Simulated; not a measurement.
# HoAl3, a composed functional: a self-consistent calculation at fixed positions

Program: an electronic-structure code (development build), plane waves with its own PAW datasets. The cell is a known structure type with other elements put in, then strained and with its atoms displaced. It was generated, and needn't be a real material.

## Input

Lengths are in Å, energies in eV and positions fractional. Keys for the starting density, mixing and convergence are left out.

```yaml
crystal:
  lattice:
    - [4.021887, 0.00548, 0.001809]
    - [0.00548, 4.03088, 0.003933]
    - [0.001809, 0.003933, 4.040323]
  atoms:
    - { symbol: Ho, position: [0.957648, 0.995622, 0.975052], spin: 4.0 }
    - { symbol: Al, position: [0.016338, 0.558822, 0.521689] }
    - { symbol: Al, position: [0.527461, 0.030496, 0.537095] }
    - { symbol: Al, position: [0.484419, 0.544205, 0.889285] }
kpoints:
  mp_grid: { grid: [3, 3, 3], shift: [0, 0, 0] }
magnetization:
  spin_polarized: true
scf:
  occupations: { method: fermi_dirac }
hamiltonian:
  pseudopotentials: { kind: paw }
  xc: { preset: r2scan0, exx: 0.279 }
basis:
  ecutwfc: 500
```

## Result

The hybrid ran on the mesh above. Its free energy and density were then corrected to a 5×5×5 mesh, by adding the change that an r2SCAN run showed between the two meshes.

- Free energy: -12948.1342 eV per cell, -3237.0335 eV per atom (its zero depends on the PAW datasets)
- Valence electrons: 30
- k-points at the start of the run: 14
- Spin: collinear
- Total spin moment of the cell: about 4.0 μB

Electrons near each atom are the smooth valence density's integral over a sphere (radii in Å: Ho 1.40, Al 1.40). The spheres may overlap, only waves up to 11 Å⁻¹ are summed, and the values aren't ionic charges. The spin moments are the program's own, from other spheres that don't overlap.

| Atom | Electrons | Spin moment, μB |
|---|---|---|
| Ho 1 | 19.29 | 4.06 |
| Al 2 | 2.45 | 0.00 |
| Al 3 | 2.51 | 0.00 |
| Al 4 | 2.55 | -0.02 |

Long-wave Fourier components of the smooth valence density, as its integral over the cell times exp(-iG·r), in electrons:

| h k l | d, Å | Re | Im |
|---|---|---|---|
| 0 0 1 | 4.040 | 14.4 | 3.85 |
| 0 1 0 | 4.031 | 14.9 | 1.03 |
| 1 0 0 | 4.022 | 14.2 | 4.20 |
| 0 1 1 | 2.856 | 12.3 | 2.17 |
| 1 0 1 | 2.852 | 11.4 | 4.92 |
| 1 1 0 | 2.851 | 12.0 | 4.00 |
| 0 1 -1 | 2.851 | 12.6 | -1.45 |
| 1 0 -1 | 2.849 | 12.5 | 1.64 |
| 1 -1 0 | 2.843 | 12.1 | 3.09 |
| 1 1 1 | 2.332 | 9.69 | 4.64 |
| 1 1 -1 | 2.327 | 10.8 | 1.46 |
| 1 -1 -1 | 2.326 | 10.8 | 0.92 |
| 1 -1 1 | 2.324 | 9.92 | 4.11 |
| 0 0 2 | 2.020 | 8.39 | 2.79 |

This state isn't known to be the ground state. A hybrid can settle in a wrong state on a partly filled d or f shell, so these values are doubtful.
